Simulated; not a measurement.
# SmTl, PBE: a self-consistent calculation at fixed positions

Program: an electronic-structure code (development build), plane waves with its own PAW datasets. The cell is a known structure type with other elements put in, then strained and with its atoms displaced. It was generated, and needn't be a real material.

## Input

Lengths are in Å, energies in eV and positions fractional. Keys for the starting density, mixing and convergence are left out.

```yaml
crystal:
  lattice:
    - [0.028412, 3.275591, 3.331395]
    - [3.242974, 0.138461, 3.221346]
    - [3.319316, 3.241883, 0.06212]
  atoms:
    - { symbol: Sm, position: [0.053471, 0.037816, 0.929171] }
    - { symbol: Tl, position: [0.493188, 0.518951, 0.492866] }
kpoints:
  mp_grid: { grid: [5, 5, 5], shift: [0.5, 0.5, 0.0] }
magnetization:
  spin_polarized: false
scf:
  occupations: { method: fermi_dirac }
  lower_state_search: "off"
hamiltonian:
  pseudopotentials: { kind: paw }
  xc: pbe
basis:
  ecutwfc: 420
```

## Result

- Free energy: -19684.2637 eV per cell, -9842.1319 eV per atom (its zero depends on the PAW datasets)
- Energy extrapolated to zero smearing: -19683.8302 eV per cell
- Valence electrons: 29
- k-points at the start of the run: 63
- Spin: not polarised

Electrons near each atom are the smooth valence density's integral over a sphere (radii in Å: Sm 1.40, Tl 1.40). The spheres may overlap, only waves up to 11 Å⁻¹ are summed, and the values aren't ionic charges.

| Atom | Electrons |
|---|---|
| Sm 1 | 13.65 |
| Tl 2 | 11.41 |

Long-wave Fourier components of the smooth valence density, as its integral over the cell times exp(-iG·r), in electrons:

| h k l | d, Å | Re | Im |
|---|---|---|---|
| 1 1 1 | 3.822 | 1.84 | -1.09 |
| 1 0 0 | 3.777 | 1.32 | -3.84 |
| 0 0 1 | 3.723 | 0.88 | 4.10 |
| 0 1 0 | 3.607 | 1.63 | -1.41 |
| 0 1 1 | 3.265 | 16.6 | 1.34 |
| 1 1 0 | 3.241 | 15.2 | -5.55 |
| 1 0 1 | 3.185 | 16.3 | 1.63 |
| 2 1 1 | 2.336 | 10.8 | -2.90 |
| 1 0 -1 | 2.319 | 9.49 | -4.61 |
| 1 1 2 | 2.319 | 11.0 | 2.10 |
| 1 2 1 | 2.282 | 10.7 | -3.00 |
| 1 -1 0 | 2.243 | 10.8 | 0.13 |
| 0 1 -1 | 2.213 | 9.21 | -4.60 |
| 2 1 0 | 1.985 | -0.54 | -3.93 |

This state isn't known to be the ground state.
